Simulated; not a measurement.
# K4ZnAs2, r2SCAN: a self-consistent calculation at fixed positions

Program: an electronic-structure code (development build), plane waves with its own PAW datasets. The cell is a slab in vacuum. It was generated, and needn't be a real material.

## Input

Lengths are in Å, energies in eV and positions fractional. Keys for the starting density, mixing and convergence are left out.

```yaml
crystal:
  lattice:
    - [5.976199, 0.0, 0.0]
    - [3.00562, 5.066536, 0.0]
    - [0.0, 0.0, 24.1234575]
  atoms:
    - { symbol: K, position: [0.972655, 0.015064, 0.51588997] }
    - { symbol: K, position: [0.306714, 0.318282, 0.42527841] }
    - { symbol: K, position: [0.643822, 0.66877, 0.35235414] }
    - { symbol: K, position: [0.63037, 0.757251, 0.59450239] }
    - { symbol: Zn, position: [0.306512, 0.439114, 0.64764587] }
    - { symbol: As, position: [0.920106, 0.041635, 0.37196294] }
    - { symbol: As, position: [0.316648, 0.383294, 0.5493508] }
kpoints:
  mp_grid: { grid: [4, 4, 1], shift: [0.5, 0.5, 0.0] }
magnetization:
  spin_polarized: false
scf:
  occupations: { method: fermi_dirac, width: 0.0196 }
  lower_state_search: "off"
hamiltonian:
  pseudopotentials: { kind: paw }
  xc: r2scan
efield:
  axis: 3
  dipole_correction: true
basis:
  ecutwfc: 500
```

## Result

- Free energy: -19225.0726 eV per cell, -2746.4389 eV per atom (its zero depends on the PAW datasets)
- Energy extrapolated to zero smearing: -19225.0565 eV per cell
- Valence electrons: 78
- k-points at the start of the run: 8
- Spin: not polarised

Electrons near each atom are the smooth valence density's integral over a sphere (radii in Å: K 1.40, Zn 1.40, As 1.40). The spheres may overlap, only waves up to 11 Å⁻¹ are summed, and the values aren't ionic charges.

| Atom | Electrons |
|---|---|
| K 1 | 7.83 |
| K 2 | 7.84 |
| K 3 | 7.82 |
| K 4 | 7.82 |
| Zn 5 | 11.01 |
| As 6 | 13.80 |
| As 7 | 13.99 |

Long-wave Fourier components of the smooth valence density, as its integral over the cell times exp(-iG·r), in electrons:

| h k l | d, Å | Re | Im |
|---|---|---|---|
| 0 0 1 | 24.123 | -61.1 | -1.95 |
| 0 0 2 | 12.062 | 22.3 | 0.51 |
| 0 0 3 | 8.041 | 12.9 | 5.29 |
| 0 0 4 | 6.031 | -25.3 | -13.2 |
| 1 1 0 | 5.155 | 2.56 | 20.6 |
| 1 0 0 | 5.140 | -1.98 | -10.2 |
| 0 1 0 | 5.066 | -5.70 | -10.1 |
| 1 1 1 | 5.042 | -11.6 | -26.1 |
| 1 1 -1 | 5.042 | 8.87 | -9.03 |
| 1 0 1 | 5.027 | 15.5 | -0.24 |
| 1 0 -1 | 5.027 | -13.3 | 20.2 |
| 0 1 1 | 4.958 | 5.16 | -4.96 |
| 0 1 -1 | 4.958 | 2.20 | 24.8 |
| 0 0 5 | 4.825 | 14.8 | 19.1 |

This state isn't known to be the ground state.
